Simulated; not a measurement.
# K3InF6, PBE: a self-consistent calculation at fixed positions

Program: an electronic-structure code (development build), plane waves with its own PAW datasets. The cell is a known structure type with other elements put in, at an estimated volume. It was generated, and needn't be a real material.

## Input

Lengths are in Å, energies in eV and positions fractional. Keys for the starting density, mixing and convergence are left out.

```yaml
crystal:
  lattice:
    - [0.0, 4.38339, 4.38339]
    - [4.38339, 0.0, 4.38339]
    - [4.38339, 4.38339, 0.0]
  atoms:
    - { symbol: K, position: [0.25, 0.25, 0.25] }
    - { symbol: K, position: [0.75, 0.75, 0.75] }
    - { symbol: K, position: [0.0, 0.0, 0.0] }
    - { symbol: In, position: [0.5, 0.5, 0.5] }
    - { symbol: F, position: [0.7098, 0.2902, 0.2902] }
    - { symbol: F, position: [0.2902, 0.7098, 0.2902] }
    - { symbol: F, position: [0.2902, 0.7098, 0.7098] }
    - { symbol: F, position: [0.7098, 0.2902, 0.7098] }
    - { symbol: F, position: [0.2902, 0.2902, 0.7098] }
    - { symbol: F, position: [0.7098, 0.7098, 0.2902] }
kpoints:
  mp_grid: { grid: [4, 4, 4], shift: [0.0, 0.0, 0.0] }
magnetization:
  spin_polarized: false
scf:
  occupations: { method: fermi_dirac }
  lower_state_search: "off"
hamiltonian:
  pseudopotentials: { kind: paw }
  xc: pbe
basis:
  ecutwfc: 420
```

## Result

- Free energy: -15067.2540 eV per cell, -1506.7254 eV per atom (its zero depends on the PAW datasets)
- Energy extrapolated to zero smearing: -15067.2540 eV per cell
- Valence electrons: 82
- k-points at the start of the run: 8
- Spin: not polarised

Electrons near each atom are the smooth valence density's integral over a sphere (radii in Å: K 1.40, In 1.40, F 0.96). The spheres may overlap, only waves up to 11 Å⁻¹ are summed, and the values aren't ionic charges.

| Atom | Electrons |
|---|---|
| K 1 | 7.79 |
| K 2 | 7.79 |
| K 3 | 7.92 |
| In 4 | 13.83 |
| F 5 | 6.82 |
| F 6 | 6.82 |
| F 7 | 6.82 |
| F 8 | 6.82 |
| F 9 | 6.82 |
| F 10 | 6.82 |

Long-wave Fourier components of the smooth valence density, as the integral over the cell of the density times exp(-iG·r), in electrons:

| h k l | d, Å | Re | Im |
|---|---|---|---|
| 0 0 1 | 5.061 | -13.0 | 0.00 |
| 0 1 0 | 5.061 | -13.0 | 0.00 |
| 1 0 0 | 5.061 | -13.0 | 0.00 |
| 1 1 1 | 5.061 | -13.0 | 0.00 |
| 0 1 1 | 4.383 | 17.5 | 0.00 |
| 1 0 1 | 4.383 | 17.5 | 0.00 |
| 1 1 0 | 4.383 | 17.5 | 0.00 |
| 0 1 -1 | 3.099 | 14.9 | 0.00 |
| 1 0 -1 | 3.099 | 14.9 | 0.00 |
| 1 1 2 | 3.099 | 14.9 | 0.00 |
| 1 2 1 | 3.099 | 14.9 | 0.00 |
| 1 -1 0 | 3.099 | 14.9 | 0.00 |
| 2 1 1 | 3.099 | 14.9 | 0.00 |
| 0 1 2 | 2.643 | -0.36 | 0.00 |

This state isn't known to be the ground state.
